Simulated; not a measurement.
# TiCo2Sn, PBE: a self-consistent calculation at fixed positions

Program: an electronic-structure code (development build), plane waves with its own PAW datasets. The cell matches entry 1525529 of the Crystallography Open Database, at 0.999 times its volume per atom.

## Input

Lengths are in Å, energies in eV and positions fractional. Keys for the starting density, mixing and convergence are left out.

```yaml
crystal:
  lattice:
    - [0.0, 3.037223, 3.037223]
    - [3.037223, 0.0, 3.037223]
    - [3.037223, 3.037223, 0.0]
  atoms:
    - { symbol: Ti, position: [0.5, 0.5, 0.5] }
    - { symbol: Co, position: [0.75, 0.75, 0.75] }
    - { symbol: Sn, position: [0.0, 0.0, 0.0] }
    - { symbol: Co, position: [0.25, 0.25, 0.25] }
kpoints:
  mp_grid: { grid: [5, 5, 5], shift: [0.0, 0.0, 0.0] }
magnetization:
  spin_polarized: false
scf:
  occupations: { method: gaussian, width: 0.1209 }
  lower_state_search: "off"
hamiltonian:
  pseudopotentials: { kind: paw }
  xc: pbe
basis:
  ecutwfc: 420
```

## Result

- Free energy: -18777.4240 eV per cell, -4694.3560 eV per atom (its zero depends on the PAW datasets)
- Energy extrapolated to zero smearing: -18777.4029 eV per cell
- Valence electrons: 60
- k-points at the start of the run: 10
- Spin: not polarised

Electrons near each atom are the smooth valence density's integral over a sphere (radii in Å: Ti 1.40, Co 1.39, Sn 1.40). The spheres may overlap, only waves up to 11 Å⁻¹ are summed, and the values aren't ionic charges.

| Atom | Electrons |
|---|---|
| Ti 1 | 11.11 |
| Co 2 | 16.85 |
| Sn 3 | 12.68 |
| Co 4 | 16.85 |

Long-wave Fourier components of the smooth valence density, as its integral over the cell times exp(-iG·r), in electrons:

| h k l | d, Å | Re | Im |
|---|---|---|---|
| 1 1 1 | 3.507 | 1.06 | 0.00 |
| 0 0 1 | 3.507 | 1.06 | 0.00 |
| 0 1 0 | 3.507 | 1.06 | 0.00 |
| 1 0 0 | 3.507 | 1.06 | 0.00 |
| 0 1 1 | 3.037 | -9.87 | 0.00 |
| 1 0 1 | 3.037 | -9.87 | 0.00 |
| 1 1 0 | 3.037 | -9.87 | 0.00 |
| 1 1 2 | 2.148 | 31.2 | 0.00 |
| 1 2 1 | 2.148 | 31.2 | 0.00 |
| 1 -1 0 | 2.148 | 31.2 | 0.00 |
| 2 1 1 | 2.148 | 31.2 | 0.00 |
| 0 1 -1 | 2.148 | 31.2 | 0.00 |
| 1 0 -1 | 2.148 | 31.2 | 0.00 |
| 1 -1 1 | 1.831 | 0.37 | 0.00 |

This state isn't known to be the ground state.
